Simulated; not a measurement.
# F6CrK2, RPBE: a self-consistent calculation at fixed positions

Program: an electronic-structure code (development build), plane waves with its own PAW datasets. The cell is a known structure type with other elements put in, at an estimated volume. It was generated, and needn't be a real material.

## Input

Lengths are in Å, energies in eV and positions fractional. Keys for the starting density, mixing and convergence are left out.

```yaml
crystal:
  lattice:
    - [0.0, 4.298045, 4.298045]
    - [4.298045, 0.0, 4.298045]
    - [4.298045, 4.298045, 0.0]
  atoms:
    - { symbol: F, position: [0.808, 0.192, 0.192] }
    - { symbol: F, position: [0.192, 0.808, 0.192] }
    - { symbol: F, position: [0.192, 0.808, 0.808] }
    - { symbol: F, position: [0.808, 0.192, 0.808] }
    - { symbol: F, position: [0.192, 0.192, 0.808] }
    - { symbol: F, position: [0.808, 0.808, 0.192] }
    - { symbol: Cr, position: [0.0, 0.0, 0.0] }
    - { symbol: K, position: [0.25, 0.25, 0.25] }
    - { symbol: K, position: [0.75, 0.75, 0.75] }
kpoints:
  mp_grid: { grid: [4, 4, 4], shift: [0.0, 0.0, 0.0] }
magnetization:
  spin_polarized: false
scf:
  occupations: { method: fermi_dirac }
  lower_state_search: "off"
hamiltonian:
  pseudopotentials: { kind: paw }
  xc: rpbe
basis:
  ecutwfc: 420
```

## Result

- Free energy: -11332.5047 eV per cell, -1259.1672 eV per atom (its zero depends on the PAW datasets)
- Energy extrapolated to zero smearing: -11332.3195 eV per cell
- Valence electrons: 74
- k-points at the start of the run: 8
- Spin: not polarised

Electrons near each atom are the smooth valence density's integral over a sphere (radii in Å: F 0.96, Cr 1.40, K 1.40). The spheres may overlap, only waves up to 11 Å⁻¹ are summed, and the values aren't ionic charges.

| Atom | Electrons |
|---|---|
| F 1 | 6.86 |
| F 2 | 6.86 |
| F 3 | 6.86 |
| F 4 | 6.86 |
| F 5 | 6.86 |
| F 6 | 6.86 |
| Cr 7 | 19.27 |
| K 8 | 7.78 |
| K 9 | 7.78 |

Long-wave Fourier components of the smooth valence density, as its integral over the cell times exp(-iG·r), in electrons:

| h k l | d, Å | Re | Im |
|---|---|---|---|
| 0 0 1 | 4.963 | 25.4 | 0.00 |
| 0 1 0 | 4.963 | 25.4 | 0.00 |
| 1 0 0 | 4.963 | 25.4 | 0.00 |
| 1 1 1 | 4.963 | 25.4 | 0.00 |
| 0 1 1 | 4.298 | 13.9 | 0.00 |
| 1 0 1 | 4.298 | 13.9 | 0.00 |
| 1 1 0 | 4.298 | 13.9 | 0.00 |
| 0 1 -1 | 3.039 | 14.0 | 0.00 |
| 1 0 -1 | 3.039 | 14.0 | 0.00 |
| 1 1 2 | 3.039 | 14.0 | 0.00 |
| 1 2 1 | 3.039 | 14.0 | 0.00 |
| 1 -1 0 | 3.039 | 14.0 | 0.00 |
| 2 1 1 | 3.039 | 14.0 | 0.00 |
| 0 1 2 | 2.592 | 6.54 | 0.00 |

This state isn't known to be the ground state.
